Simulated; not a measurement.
# PdInDy, PBE: a self-consistent calculation at fixed positions

Program: an electronic-structure code (development build), plane waves with its own PAW datasets. The cell is a crystal's, with a point defect. It was generated, and needn't be a real material.

## Input

Lengths are in Å, energies in eV and positions fractional. Keys for the starting density, mixing and convergence are left out.

```yaml
crystal:
  lattice:
    - [-0.000712, 3.415154, 3.3942]
    - [3.30255, -0.049455, 3.442943]
    - [3.278576, 3.439924, -0.025481]
  atoms:
    - { symbol: Pd, position: [0.261415, 0.239613, 0.207787] }
    - { symbol: In, position: [0.043378, 0.961109, 0.980603] }
    - { symbol: Dy, position: [0.549017, 0.408604, 0.459085] }
kpoints:
  mp_grid: { grid: [5, 5, 5], shift: [0.5, 0.5, 0.0] }
magnetization:
  spin_polarized: false
scf:
  occupations: { method: fermi_dirac }
  lower_state_search: "off"
hamiltonian:
  pseudopotentials: { kind: paw }
  xc: pbe
basis:
  ecutwfc: 420
```

## Result

- Free energy: -23174.1536 eV per cell, -7724.7179 eV per atom (its zero depends on the PAW datasets)
- Energy extrapolated to zero smearing: -23173.7472 eV per cell
- Valence electrons: 51
- k-points at the start of the run: 63
- Spin: not polarised

Electrons near each atom are the smooth valence density's integral over a sphere (radii in Å: Pd 1.40, In 1.40, Dy 1.40). The spheres may overlap, only waves up to 11 Å⁻¹ are summed, and the values aren't ionic charges.

| Atom | Electrons |
|---|---|
| Pd 1 | 17.33 |
| In 2 | 11.48 |
| Dy 3 | 17.93 |

Long-wave Fourier components of the smooth valence density, as its integral over the cell times exp(-iG·r), in electrons:

| h k l | d, Å | Re | Im |
|---|---|---|---|
| 0 1 0 | 3.959 | -2.66 | -19.8 |
| 0 0 1 | 3.922 | -1.57 | -16.0 |
| 1 0 0 | 3.886 | -6.22 | -11.7 |
| 1 1 1 | 3.885 | -7.20 | 6.80 |
| 1 0 1 | 3.452 | 9.53 | -4.46 |
| 1 1 0 | 3.431 | 8.86 | 3.47 |
| 0 1 1 | 3.291 | 4.84 | 8.79 |
| 0 1 -1 | 2.460 | 25.9 | 2.24 |
| 2 1 1 | 2.407 | 25.5 | 2.95 |
| 1 -1 0 | 2.390 | 21.1 | -12.4 |
| 1 2 1 | 2.383 | 19.2 | 14.3 |
| 1 1 2 | 2.373 | 21.2 | 13.3 |
| 1 0 -1 | 2.367 | 23.0 | -10.9 |
| 1 -1 1 | 2.089 | -1.78 | -4.27 |

This state isn't known to be the ground state.
